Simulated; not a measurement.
# CrO2H, HSE06: a self-consistent calculation at fixed positions

Program: an electronic-structure code (development build), plane waves with its own PAW datasets. The cell is strained, with displaced atoms. It was generated, and needn't be a real material.

## Input

Lengths are in Å, energies in eV and positions fractional. Keys for the starting density, mixing and convergence are left out.

```yaml
crystal:
  lattice:
    - [2.929137, 0.002999, 0.002223]
    - [-1.461971, 2.535604, -0.002472]
    - [0.001615, -1.693764, 4.414143]
  atoms:
    - { symbol: Cr, position: [0.008697, 0.975013, 0.999158], spin: 3.0 }
    - { symbol: O, position: [0.582344, 0.185836, 0.799462] }
    - { symbol: O, position: [0.391869, 0.807803, 0.210725] }
    - { symbol: H, position: [0.486486, 0.941787, 0.469182] }
kpoints:
  mp_grid: { grid: [4, 5, 2], shift: [0, 0, 0] }
magnetization:
  spin_polarized: true
scf:
  occupations: { method: fermi_dirac, width: 0.0211 }
hamiltonian:
  pseudopotentials: { kind: paw }
  xc: hse06
basis:
  ecutwfc: 420
```

## Result

The hybrid ran on the mesh above. Its free energy and density were then corrected to a 7×7×4 mesh, by adding the change that a PBE run showed between the two meshes.

- Free energy: -4528.9302 eV per cell, -1132.2325 eV per atom (its zero depends on the PAW datasets)
- Valence electrons: 27
- k-points at the start of the run: 22
- Spin: collinear
- Total spin moment of the cell: about 3.0 μB

Electrons near each atom are the smooth valence density's integral over a sphere (radii in Å: Cr 1.40, O 0.95, H 0.66). The spheres may overlap, only waves up to 11 Å⁻¹ are summed, and the values aren't ionic charges. The spin moments are the program's own, from other spheres that don't overlap.

| Atom | Electrons | Spin moment, μB |
|---|---|---|
| Cr 1 | 14.79 | 2.31 |
| O 2 | 5.89 | 0.02 |
| O 3 | 5.96 | 0.01 |
| H 4 | 0.73 | 0.01 |

Long-wave Fourier components of the smooth valence density, as the integral over the cell of the density times exp(-iG·r), in electrons:

| h k l | d, Å | Re | Im |
|---|---|---|---|
| 0 0 1 | 4.413 | 13.5 | -0.13 |
| 1 0 0 | 2.494 | 1.24 | -1.00 |
| 0 1 -1 | 2.492 | 1.45 | 0.83 |
| 1 -1 0 | 2.489 | 1.03 | -2.02 |
| 1 0 -1 | 2.370 | 10.5 | -0.22 |
| 1 -1 1 | 2.369 | 10.3 | -1.56 |
| 0 1 0 | 2.368 | 10.9 | 1.39 |
| 0 0 2 | 2.207 | 1.75 | 0.57 |
| 1 0 1 | 2.015 | 2.23 | -0.47 |
| 0 1 -2 | 2.015 | 1.95 | 0.53 |
| 1 -1 -1 | 2.010 | 2.11 | -2.04 |
| 1 -1 2 | 1.833 | 11.0 | -1.26 |
| 1 0 -2 | 1.832 | 11.1 | 0.49 |
| 0 1 1 | 1.831 | 11.0 | 0.74 |

This state isn't known to be the ground state. The atoms' spin moments are those before the correction to the finer mesh. A hybrid can settle in a wrong state on a partly filled d or f shell, so these values are doubtful.
